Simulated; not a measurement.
# NdSn6Nb6, a composed functional: a self-consistent calculation at fixed positions

Program: an electronic-structure code (development build), plane waves with its own PAW datasets. The cell is a known structure type with other elements put in, then strained and with its atoms displaced. It was generated, and needn't be a real material.

## Input

Lengths are in Å, energies in eV and positions fractional. Keys for the starting density, mixing and convergence are left out.

```yaml
crystal:
  lattice:
    - [5.738719, -0.000673, 0.000394]
    - [-2.869943, 4.970701, -0.000616]
    - [0.000652, -0.000801, 9.49424]
  atoms:
    - { symbol: Nd, position: [0.034167, 0.021996, 0.985762] }
    - { symbol: Sn, position: [0.371054, 0.700038, 0.497763] }
    - { symbol: Sn, position: [0.656258, 0.320511, 0.47823] }
    - { symbol: Sn, position: [0.376293, 0.686556, 0.004637] }
    - { symbol: Sn, position: [0.630443, 0.329003, 0.012063] }
    - { symbol: Sn, position: [0.957155, 0.979377, 0.340673] }
    - { symbol: Sn, position: [0.967032, 0.978429, 0.650046] }
    - { symbol: Nb, position: [0.978898, 0.470343, 0.24803] }
    - { symbol: Nb, position: [0.530634, 0.010799, 0.241856] }
    - { symbol: Nb, position: [0.526974, 0.489489, 0.248883] }
    - { symbol: Nb, position: [0.488682, 0.981047, 0.747925] }
    - { symbol: Nb, position: [0.005596, 0.486138, 0.768284] }
    - { symbol: Nb, position: [0.498103, 0.512384, 0.741522] }
kpoints:
  mp_grid: { grid: [4, 4, 2], shift: [0.0, 0.0, 0.5] }
magnetization:
  spin_polarized: false
scf:
  occupations: { method: gaussian, width: 0.0184 }
  lower_state_search: standard
hamiltonian:
  pseudopotentials: { kind: paw }
  xc: { exchange: r2scan, correlation: pbe }
basis:
  ecutwfc: 500
```

## Result

- Free energy: -70950.7393 eV per cell, -5457.7492 eV per atom (its zero depends on the PAW datasets)
- Valence electrons: 176
- Spin: not polarised

Electrons near each atom are the smooth valence density's integral over a sphere (radii in Å: Nd 1.40, Sn 1.40, Nb 1.40). The spheres may overlap, only waves up to 11 Å⁻¹ are summed, and the values aren't ionic charges.

| Atom | Electrons |
|---|---|
| Nd 1 | 11.53 |
| Sn 2 | 12.44 |
| Sn 3 | 12.50 |
| Sn 4 | 12.56 |
| Sn 5 | 12.64 |
| Sn 6 | 12.43 |
| Sn 7 | 12.40 |
| Nb 8 | 11.50 |
| Nb 9 | 11.63 |
| Nb 10 | 11.62 |
| Nb 11 | 11.42 |
| Nb 12 | 11.29 |
| Nb 13 | 11.42 |

Long-wave Fourier components of the smooth valence density, as its integral over the cell times exp(-iG·r), in electrons:

| h k l | d, Å | Re | Im |
|---|---|---|---|
| 0 0 1 | 9.494 | -0.50 | -2.73 |
| 1 -1 0 | 4.971 | -6.46 | 3.65 |
| 0 1 0 | 4.970 | -5.45 | 0.41 |
| 1 0 0 | 4.970 | -17.6 | 8.43 |
| 0 0 2 | 4.747 | -13.6 | 1.88 |
| 1 -1 1 | 4.404 | -5.24 | -0.24 |
| 0 1 -1 | 4.404 | 1.32 | -4.82 |
| 1 -1 -1 | 4.403 | 2.60 | -4.35 |
| 0 1 1 | 4.403 | -9.88 | -1.57 |
| 1 0 1 | 4.403 | 5.33 | -3.41 |
| 1 0 -1 | 4.403 | -10.9 | -7.51 |
| 1 -1 2 | 3.433 | 1.93 | -3.87 |
| 0 1 -2 | 3.433 | -0.01 | 1.86 |
| 1 0 2 | 3.433 | -8.36 | -1.21 |

This state isn't known to be the ground state.
